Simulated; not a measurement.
# CuNiSb2, a composed functional: a self-consistent calculation at fixed positions

Program: an electronic-structure code (development build), plane waves with its own PAW datasets. The cell is strained, with displaced atoms. It was generated, and needn't be a real material.

## Input

Lengths are in Å, energies in eV and positions fractional. Keys for the starting density, mixing and convergence are left out.

```yaml
crystal:
  lattice:
    - [3.915577, -0.053353, 0.037342]
    - [-2.003994, 3.418873, -0.040463]
    - [0.047364, -0.031917, 5.143407]
  atoms:
    - { symbol: Cu, position: [0.028337, 0.031143, 0.981841] }
    - { symbol: Ni, position: [0.021738, 0.061044, 0.50507] }
    - { symbol: Sb, position: [0.278746, 0.594345, 0.233655] }
    - { symbol: Sb, position: [0.599057, 0.346358, 0.761399] }
kpoints:
  mp_grid: { grid: [5, 5, 4], shift: [0.5, 0.5, 0.5] }
magnetization:
  spin_polarized: false
scf:
  occupations: { method: gaussian, width: 0.044 }
  lower_state_search: "off"
hamiltonian:
  pseudopotentials: { kind: paw }
  xc: { exchange: r2scan, correlation: pbesol }
basis:
  ecutwfc: 500
```

## Result

- Free energy: -25501.1095 eV per cell, -6375.2774 eV per atom (its zero depends on the PAW datasets)
- Energy extrapolated to zero smearing: -25501.1080 eV per cell
- Valence electrons: 67
- k-points at the start of the run: 50
- Spin: not polarised

Electrons near each atom are the smooth valence density's integral over a sphere (radii in Å: Cu 1.40, Ni 1.38, Sb 1.40). The spheres may overlap, only waves up to 11 Å⁻¹ are summed, and the values aren't ionic charges.

| Atom | Electrons |
|---|---|
| Cu 1 | 19.28 |
| Ni 2 | 18.03 |
| Sb 3 | 13.31 |
| Sb 4 | 13.41 |

Long-wave Fourier components of the smooth valence density, as the integral over the cell of the density times exp(-iG·r), in electrons:

| h k l | d, Å | Re | Im |
|---|---|---|---|
| 0 0 1 | 5.142 | 2.93 | 2.51 |
| 1 -1 0 | 3.430 | 25.4 | 2.99 |
| 0 1 0 | 3.391 | 14.8 | -11.0 |
| 1 0 0 | 3.351 | 19.7 | -8.62 |
| 1 -1 1 | 2.884 | 17.1 | 2.48 |
| 0 1 -1 | 2.847 | -11.7 | -1.90 |
| 1 -1 -1 | 2.825 | -15.1 | -8.08 |
| 1 0 1 | 2.820 | -12.7 | -4.46 |
| 0 1 1 | 2.815 | 12.5 | 6.34 |
| 1 0 -1 | 2.795 | 12.8 | 2.07 |
| 0 0 2 | 2.571 | 10.5 | 1.78 |
| 1 -1 2 | 2.080 | 26.6 | 5.92 |
| 0 1 -2 | 2.061 | 27.6 | -7.16 |
| 1 0 2 | 2.050 | 26.2 | 0.21 |

This state isn't known to be the ground state. Spin polarisation was switched off, and a magnetic state may lie much lower.
